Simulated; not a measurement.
# MgGeCu, PBE: a self-consistent calculation at fixed positions

Program: an electronic-structure code (development build), plane waves with its own PAW datasets. The cell is disordered. It was generated, and needn't be a real material.

## Input

Lengths are in Å, energies in eV and positions fractional. Keys for the starting density, mixing and convergence are left out.

```yaml
crystal:
  lattice:
    - [4.055218, 0.260227, -0.275073]
    - [0.338243, 4.044807, -0.075943]
    - [0.312517, -0.078024, 3.196375]
  atoms:
    - { symbol: Mg, position: [0.249164, 0.510786, 0.689203] }
    - { symbol: Ge, position: [0.644128, 0.945991, 0.656746] }
    - { symbol: Cu, position: [0.12395, 0.032016, 0.188967] }
kpoints:
  mp_grid: { grid: [5, 5, 6], shift: [0.5, 0.5, 0.5] }
magnetization:
  spin_polarized: false
scf:
  occupations: { method: fermi_dirac }
  lower_state_search: "off"
hamiltonian:
  pseudopotentials: { kind: paw }
  xc: pbe
basis:
  ecutwfc: 420
```

## Result

- Free energy: -12843.4100 eV per cell, -4281.1367 eV per atom (its zero depends on the PAW datasets)
- Energy extrapolated to zero smearing: -12843.3902 eV per cell
- Valence electrons: 43
- k-points at the start of the run: 75
- Spin: not polarised

Electrons near each atom are the smooth valence density's integral over a sphere (radii in Å: Mg 1.40, Ge 1.40, Cu 1.40). The spheres may overlap, only waves up to 11 Å⁻¹ are summed, and the values aren't ionic charges.

| Atom | Electrons |
|---|---|
| Mg 1 | 9.20 |
| Ge 2 | 12.95 |
| Cu 3 | 18.62 |

Long-wave Fourier components of the smooth valence density, as its integral over the cell times exp(-iG·r), in electrons:

| h k l | d, Å | Re | Im |
|---|---|---|---|
| 1 0 0 | 4.026 | 4.67 | -10.6 |
| 0 1 0 | 4.012 | 18.4 | 1.01 |
| 0 0 1 | 3.209 | -2.67 | 1.24 |
| 1 1 0 | 3.080 | 0.39 | 0.14 |
| 1 -1 0 | 2.651 | 8.11 | 7.58 |
| 0 1 -1 | 2.555 | 8.11 | 8.60 |
| 1 0 1 | 2.551 | -1.80 | -18.2 |
| 1 0 -1 | 2.469 | 14.5 | 8.28 |
| 0 1 1 | 2.459 | -2.45 | -13.9 |
| 1 1 -1 | 2.227 | 24.7 | 3.12 |
| 1 1 1 | 2.217 | -12.5 | -19.9 |
| 1 -1 1 | 2.094 | -12.2 | -20.1 |
| 2 0 0 | 2.013 | -7.39 | -18.5 |
| 0 2 0 | 2.006 | 21.8 | -0.66 |

This state isn't known to be the ground state.
